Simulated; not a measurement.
# NaMnO2, PBE with spin-orbit coupling: a self-consistent calculation at fixed positions

Program: an electronic-structure code (development build), plane waves with its own PAW datasets. The cell is a known structure type with other elements put in, at an estimated volume. It was generated, and needn't be a real material.

## Input

Lengths are in Å, energies in eV and positions fractional. Keys for the starting density, mixing and convergence are left out.

```yaml
crystal:
  lattice:
    - [1.439718, 2.493663, 0.0]
    - [-1.439718, 2.493663, 0.0]
    - [0.0, -1.662442, 5.314435]
  atoms:
    - { symbol: Na, position: [0.0, 0.0, 0.0] }
    - { symbol: Mn, position: [0.5, 0.5, 0.5], spin: 4.5, spin_axis: [0.0, -0.29855, 0.95439] }
    - { symbol: O, position: [0.228, 0.228, 0.684] }
    - { symbol: O, position: [0.772, 0.772, 0.316] }
kpoints:
  mp_grid: { grid: [7, 7, 4], shift: [0.5, 0.5, 0.5] }
magnetization:
  noncollinear: true
  spin_orbit: true
scf:
  occupations: { method: gaussian, width: 0.0141 }
hamiltonian:
  pseudopotentials: { kind: paw_fr }
  xc: pbe
basis:
  ecutwfc: 420
```

## Result

- Free energy: -6521.6713 eV per cell, -1630.4178 eV per atom (its zero depends on the PAW datasets)
- Energy extrapolated to zero smearing: -6521.6712 eV per cell
- Valence electrons: 36
- k-points at the start of the run: 56
- Spin: spinor wavefunctions
- Total spin moment of the cell: about (0.0, -2.0, -0.1) μB

Electrons near each atom are the smooth valence density's integral over a sphere (radii in Å: Na 1.40, Mn 1.40, O 0.95). The spheres may overlap, only waves up to 11 Å⁻¹ are summed, and the values aren't ionic charges. The spin moments are the program's own, under a smooth weight round each atom that overlaps its neighbours', so an atom can show some of a neighbour's spin and they needn't add up to the total.

| Atom | Electrons | Spin moment (x, y, z), μB |
|---|---|---|
| Na 1 | 8.55 | 0.00, 0.00, 0.00 |
| Mn 2 | 15.86 | 0.00, -1.80, -0.04 |
| O 3 | 5.78 | 0.00, -0.31, -0.01 |
| O 4 | 5.78 | 0.00, -0.31, -0.01 |

Long-wave Fourier components of the smooth valence density, as the integral over the cell of the density times exp(-iG·r), in electrons:

| h k l | d, Å | Re | Im |
|---|---|---|---|
| 0 0 1 | 5.314 | -9.56 | 0.00 |
| 0 0 2 | 2.657 | 10.1 | 0.00 |
| 0 1 0 | 2.464 | -1.93 | 0.00 |
| 1 0 0 | 2.464 | -1.93 | 0.00 |
| 1 1 -1 | 2.464 | -1.93 | 0.00 |
| 0 1 -1 | 2.380 | 7.60 | 0.00 |
| 1 0 -1 | 2.380 | 7.60 | 0.00 |
| 1 1 0 | 2.380 | 7.61 | 0.00 |
| 0 1 1 | 2.114 | 19.1 | 0.00 |
| 1 0 1 | 2.114 | 19.1 | 0.00 |
| 1 1 -2 | 2.114 | 19.1 | 0.00 |
| 0 1 -2 | 1.964 | 1.61 | 0.00 |
| 1 0 -2 | 1.964 | 1.61 | 0.00 |
| 1 1 1 | 1.964 | 1.60 | 0.00 |

This state isn't known to be the ground state.
